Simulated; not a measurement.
# KF6RhRb2, PBEsol: a self-consistent calculation at fixed positions

Program: an electronic-structure code (development build), plane waves with its own PAW datasets. The cell matches entry 1539954 of the Crystallography Open Database, at 0.977 times its volume per atom.

## Input

Lengths are in Å, energies in eV and positions fractional. Keys for the starting density, mixing and convergence are left out.

```yaml
crystal:
  lattice:
    - [0.0, 4.403776, 4.403776]
    - [4.403776, 0.0, 4.403776]
    - [4.403776, 4.403776, 0.0]
  atoms:
    - { symbol: K, position: [0.5, 0.5, 0.5] }
    - { symbol: F, position: [0.776, 0.224, 0.224] }
    - { symbol: F, position: [0.224, 0.776, 0.224] }
    - { symbol: F, position: [0.224, 0.776, 0.776] }
    - { symbol: F, position: [0.776, 0.224, 0.776] }
    - { symbol: F, position: [0.224, 0.224, 0.776] }
    - { symbol: F, position: [0.776, 0.776, 0.224] }
    - { symbol: Rh, position: [0.0, 0.0, 0.0] }
    - { symbol: Rb, position: [0.25, 0.25, 0.25] }
    - { symbol: Rb, position: [0.75, 0.75, 0.75] }
kpoints:
  mp_grid: { grid: [4, 4, 4], shift: [0.0, 0.0, 0.0] }
magnetization:
  spin_polarized: true
  magnetic_field: -7.64
scf:
  occupations: { method: fermi_dirac }
hamiltonian:
  pseudopotentials: { kind: paw }
  xc: pbesol
basis:
  ecutwfc: 420
```

## Result

- Free energy: -19098.2884 eV per cell, -1909.8288 eV per atom (its zero depends on the PAW datasets)
- Energy extrapolated to zero smearing: -19098.2884 eV per cell
- Valence electrons: 86
- k-points at the start of the run: 8
- Spin: collinear, with every site's spin moment under 0.01 μB

Electrons near each atom are the smooth valence density's integral over a sphere (radii in Å: K 1.40, F 0.96, Rh 1.40, Rb 1.40). The spheres may overlap, only waves up to 11 Å⁻¹ are summed, and the values aren't ionic charges.

| Atom | Electrons |
|---|---|
| K 1 | 7.98 |
| F 2 | 6.70 |
| F 3 | 6.70 |
| F 4 | 6.70 |
| F 5 | 6.70 |
| F 6 | 6.70 |
| F 7 | 6.70 |
| Rh 8 | 16.77 |
| Rb 9 | 7.44 |
| Rb 10 | 7.44 |

Long-wave Fourier components of the smooth valence density, as its integral over the cell times exp(-iG·r), in electrons:

| h k l | d, Å | Re | Im |
|---|---|---|---|
| 0 1 0 | 5.085 | 13.3 | 0.00 |
| 1 0 0 | 5.085 | 13.3 | 0.00 |
| 1 1 1 | 5.085 | 13.3 | 0.00 |
| 0 0 1 | 5.085 | 13.3 | 0.00 |
| 0 1 1 | 4.404 | 21.2 | 0.00 |
| 1 0 1 | 4.404 | 21.2 | 0.00 |
| 1 1 0 | 4.404 | 21.2 | 0.00 |
| 1 2 1 | 3.114 | 14.8 | 0.00 |
| 2 1 1 | 3.114 | 14.8 | 0.00 |
| 0 1 -1 | 3.114 | 14.8 | 0.00 |
| 1 0 -1 | 3.114 | 14.8 | 0.00 |
| 1 1 2 | 3.114 | 14.8 | 0.00 |
| 1 -1 0 | 3.114 | 14.8 | 0.00 |
| 0 1 2 | 2.656 | 3.48 | 0.00 |

This state isn't known to be the ground state.
